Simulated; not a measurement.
# Ag8C6Sc2, r2SCAN: a self-consistent calculation at fixed positions

Program: an electronic-structure code (development build), plane waves with its own PAW datasets. The cell is a known structure type with other elements put in, at an estimated volume. It was generated, and needn't be a real material.

## Input

Lengths are in Å, energies in eV and positions fractional. Keys for the starting density, mixing and convergence are left out.

```yaml
crystal:
  lattice:
    - [3.339367, 0.0, 0.0]
    - [1.669683, -6.676356, 0.0]
    - [0.0, 0.0, -11.113867]
  atoms:
    - { symbol: Ag, position: [0.646, 0.708, 0.75] }
    - { symbol: Ag, position: [0.354, 0.292, 0.25] }
    - { symbol: C, position: [0.2014, 0.5972, 0.3918] }
    - { symbol: C, position: [0.7986, 0.4028, 0.8918] }
    - { symbol: C, position: [0.7986, 0.4028, 0.6082] }
    - { symbol: C, position: [0.2014, 0.5972, 0.1082] }
    - { symbol: Ag, position: [0.368, 0.264, 0.75] }
    - { symbol: Ag, position: [0.632, 0.736, 0.25] }
    - { symbol: Sc, position: [0.5, 0.0, 0.0] }
    - { symbol: Sc, position: [0.5, 0.0, 0.5] }
    - { symbol: Ag, position: [0.153, 0.694, 0.892] }
    - { symbol: Ag, position: [0.847, 0.306, 0.392] }
    - { symbol: Ag, position: [0.847, 0.306, 0.108] }
    - { symbol: Ag, position: [0.153, 0.694, 0.608] }
    - { symbol: C, position: [0.0106, 0.9788, 0.75] }
    - { symbol: C, position: [0.9894, 0.0212, 0.25] }
kpoints:
  mp_grid: { grid: [6, 3, 2], shift: [0.0, 0.0, 0.0] }
magnetization:
  spin_polarized: false
scf:
  occupations: { method: fermi_dirac, width: 0.0499 }
  lower_state_search: "off"
hamiltonian:
  pseudopotentials: { kind: paw }
  xc: r2scan
basis:
  ecutwfc: 500
```

## Result

- Free energy: -66588.9394 eV per cell, -4161.8087 eV per atom (its zero depends on the PAW datasets)
- Energy extrapolated to zero smearing: -66588.9034 eV per cell
- Valence electrons: 198
- k-points at the start of the run: 20
- Spin: not polarised

Electrons near each atom are the smooth valence density's integral over a sphere (radii in Å: Ag 1.40, C 1.06, Sc 1.40). The spheres may overlap, only waves up to 11 Å⁻¹ are summed, and the values aren't ionic charges.

| Atom | Electrons |
|---|---|
| Ag 1 | 18.89 |
| Ag 2 | 18.89 |
| C 3 | 3.19 |
| C 4 | 3.19 |
| C 5 | 3.19 |
| C 6 | 3.19 |
| Ag 7 | 18.00 |
| Ag 8 | 18.00 |
| Sc 9 | 9.24 |
| Sc 10 | 9.24 |
| Ag 11 | 18.50 |
| Ag 12 | 18.50 |
| Ag 13 | 18.50 |
| Ag 14 | 18.50 |
| C 15 | 3.25 |
| C 16 | 3.25 |

Long-wave Fourier components of the smooth valence density, as its integral over the cell times exp(-iG·r), in electrons:

| h k l | d, Å | Re | Im |
|---|---|---|---|
| 0 1 0 | 6.676 | -21.6 | 0.00 |
| 0 1 1 | 5.723 | -34.4 | 0.00 |
| 0 1 -1 | 5.723 | 34.4 | 0.00 |
| 0 0 2 | 5.557 | -38.6 | 0.00 |
| 0 1 2 | 4.271 | 13.8 | 0.00 |
| 0 1 -2 | 4.271 | 13.8 | 0.00 |
| 0 2 0 | 3.338 | -69.7 | 0.00 |
| 1 0 0 | 3.240 | -8.82 | 0.00 |
| 1 1 0 | 3.240 | -8.82 | 0.00 |
| 0 1 3 | 3.239 | -39.8 | 0.00 |
| 0 1 -3 | 3.239 | 39.8 | 0.00 |
| 0 2 1 | 3.197 | 23.1 | 0.00 |
| 0 2 -1 | 3.197 | -23.1 | 0.00 |
| 1 0 1 | 3.110 | 19.8 | 0.00 |

This state isn't known to be the ground state.
